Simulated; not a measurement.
# Se2K2Cu2V2Zn6, PBE: a self-consistent calculation at fixed positions

Program: an electronic-structure code (development build), plane waves with its own PAW datasets. The cell is a stack of two films. It was generated, and needn't be a real material.

## Input

Lengths are in Å, energies in eV and positions fractional. Keys for the starting density, mixing and convergence are left out.

```yaml
crystal:
  lattice:
    - [3.947834, 0.004303, -0.011405]
    - [-1.031776, -3.679396, -0.011676]
    - [-0.050355, 0.06951, 17.415109]
  atoms:
    - { symbol: Se, position: [0.965754, 0.171261, 0.326638] }
    - { symbol: Se, position: [0.608548, 0.514875, 0.061315] }
    - { symbol: K, position: [0.274592, 0.902377, 0.209182] }
    - { symbol: K, position: [0.263663, 0.854594, 0.471898] }
    - { symbol: Cu, position: [0.93964, 0.144892, 0.075537] }
    - { symbol: Cu, position: [0.619996, 0.528623, 0.342826] }
    - { symbol: V, position: [0.174201, 0.853773, 0.701713] }
    - { symbol: V, position: [0.188757, 0.841327, 0.922081] }
    - { symbol: Zn, position: [0.643288, 0.860339, 0.593264] }
    - { symbol: Zn, position: [0.705357, 0.857205, 0.805025] }
    - { symbol: Zn, position: [0.222562, 0.373843, 0.597445] }
    - { symbol: Zn, position: [0.243821, 0.367632, 0.810773] }
    - { symbol: Zn, position: [0.70885, 0.368856, 0.707463] }
    - { symbol: Zn, position: [0.733812, 0.318919, 0.916212] }
kpoints:
  mp_grid: { grid: [5, 5, 1], shift: [0.0, 0.0, 0.0] }
magnetization:
  spin_polarized: false
scf:
  occupations: { method: fermi_dirac }
  lower_state_search: "off"
hamiltonian:
  pseudopotentials: { kind: paw }
  xc: pbe
basis:
  ecutwfc: 420
```

## Result

- Free energy: -52999.0646 eV per cell, -3785.6475 eV per atom (its zero depends on the PAW datasets)
- Energy extrapolated to zero smearing: -52998.9039 eV per cell
- Valence electrons: 186
- k-points at the start of the run: 13
- Spin: not polarised

Electrons near each atom are the smooth valence density's integral over a sphere (radii in Å: Se 1.40, K 1.40, Cu 1.40, V 1.40, Zn 1.40). The spheres may overlap, only waves up to 11 Å⁻¹ are summed, and the values aren't ionic charges.

| Atom | Electrons |
|---|---|
| Se 1 | 15.26 |
| Se 2 | 15.14 |
| K 3 | 7.91 |
| K 4 | 8.00 |
| Cu 5 | 18.65 |
| Cu 6 | 18.63 |
| V 7 | 12.35 |
| V 8 | 11.99 |
| Zn 9 | 11.58 |
| Zn 10 | 11.72 |
| Zn 11 | 11.62 |
| Zn 12 | 11.69 |
| Zn 13 | 11.78 |
| Zn 14 | 11.59 |

Long-wave Fourier components of the smooth valence density, as its integral over the cell times exp(-iG·r), in electrons:

| h k l | d, Å | Re | Im |
|---|---|---|---|
| 0 0 1 | 17.415 | 10.7 | 16.8 |
| 0 0 2 | 8.707 | -9.94 | 3.86 |
| 0 0 3 | 5.805 | 31.7 | -11.5 |
| 0 0 4 | 4.354 | -25.7 | -40.1 |
| 1 0 0 | 3.800 | 2.53 | 14.0 |
| 1 0 -1 | 3.719 | -0.89 | 15.6 |
| 1 0 1 | 3.707 | 20.3 | 6.46 |
| 0 1 0 | 3.678 | -4.11 | -10.1 |
| 0 1 -1 | 3.605 | 11.0 | -13.3 |
| 0 1 1 | 3.593 | -7.03 | -10.1 |
| 1 0 -2 | 3.493 | 4.72 | 3.67 |
| 0 0 5 | 3.483 | -22.6 | 7.19 |
| 1 0 2 | 3.473 | -5.05 | -1.34 |
| 0 1 -2 | 3.398 | 1.76 | 8.74 |

This state isn't known to be the ground state.
